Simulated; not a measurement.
# H2S, RPBE: a self-consistent calculation at fixed positions

Program: an electronic-structure code (development build), plane waves with its own PAW datasets. The cell is a known structure type with other elements put in, at an estimated volume. It was generated, and needn't be a real material.

## Input

Lengths are in Å, energies in eV and positions fractional. Keys for the starting density, mixing and convergence are left out.

```yaml
crystal:
  lattice:
    - [0.0, 2.872777, 2.872777]
    - [2.872777, 0.0, 2.872777]
    - [2.872777, 2.872777, 0.0]
  atoms:
    - { symbol: H, position: [0.25, 0.25, 0.25] }
    - { symbol: H, position: [0.75, 0.75, 0.75] }
    - { symbol: S, position: [0.0, 0.0, 0.0] }
kpoints:
  mp_grid: { grid: [5, 5, 5], shift: [0.0, 0.0, 0.0] }
magnetization:
  spin_polarized: false
scf:
  occupations: { method: gaussian, width: 0.0133 }
  lower_state_search: "off"
hamiltonian:
  pseudopotentials: { kind: paw }
  xc: rpbe
basis:
  ecutwfc: 420
```

## Result

- Free energy: -932.9120 eV per cell, -310.9707 eV per atom (its zero depends on the PAW datasets)
- Energy extrapolated to zero smearing: -932.9117 eV per cell
- Valence electrons: 8
- k-points at the start of the run: 10
- Spin: not polarised

Electrons near each atom are the smooth valence density's integral over a sphere (radii in Å: H 0.66, S 1.32). The spheres may overlap, only waves up to 11 Å⁻¹ are summed, and the values aren't ionic charges.

| Atom | Electrons |
|---|---|
| H 1 | 0.39 |
| H 2 | 0.39 |
| S 3 | 4.80 |

Long-wave Fourier components of the smooth valence density, as its integral over the cell times exp(-iG·r), in electrons:

| h k l | d, Å | Re | Im |
|---|---|---|---|
| 0 0 1 | 3.317 | 2.92 | 0.00 |
| 0 1 0 | 3.317 | 2.92 | 0.00 |
| 1 0 0 | 3.317 | 2.92 | 0.00 |
| 1 1 1 | 3.317 | 2.92 | 0.00 |
| 0 1 1 | 2.873 | 1.29 | 0.00 |
| 1 0 1 | 2.873 | 1.29 | 0.00 |
| 1 1 0 | 2.873 | 1.29 | 0.00 |
| 0 1 -1 | 2.031 | 1.40 | 0.00 |
| 1 0 -1 | 2.031 | 1.40 | 0.00 |
| 1 1 2 | 2.031 | 1.40 | 0.00 |
| 1 2 1 | 2.031 | 1.40 | 0.00 |
| 1 -1 0 | 2.031 | 1.40 | 0.00 |
| 2 1 1 | 2.031 | 1.40 | 0.00 |
| 1 1 -1 | 1.732 | 0.31 | 0.00 |

This state isn't known to be the ground state.
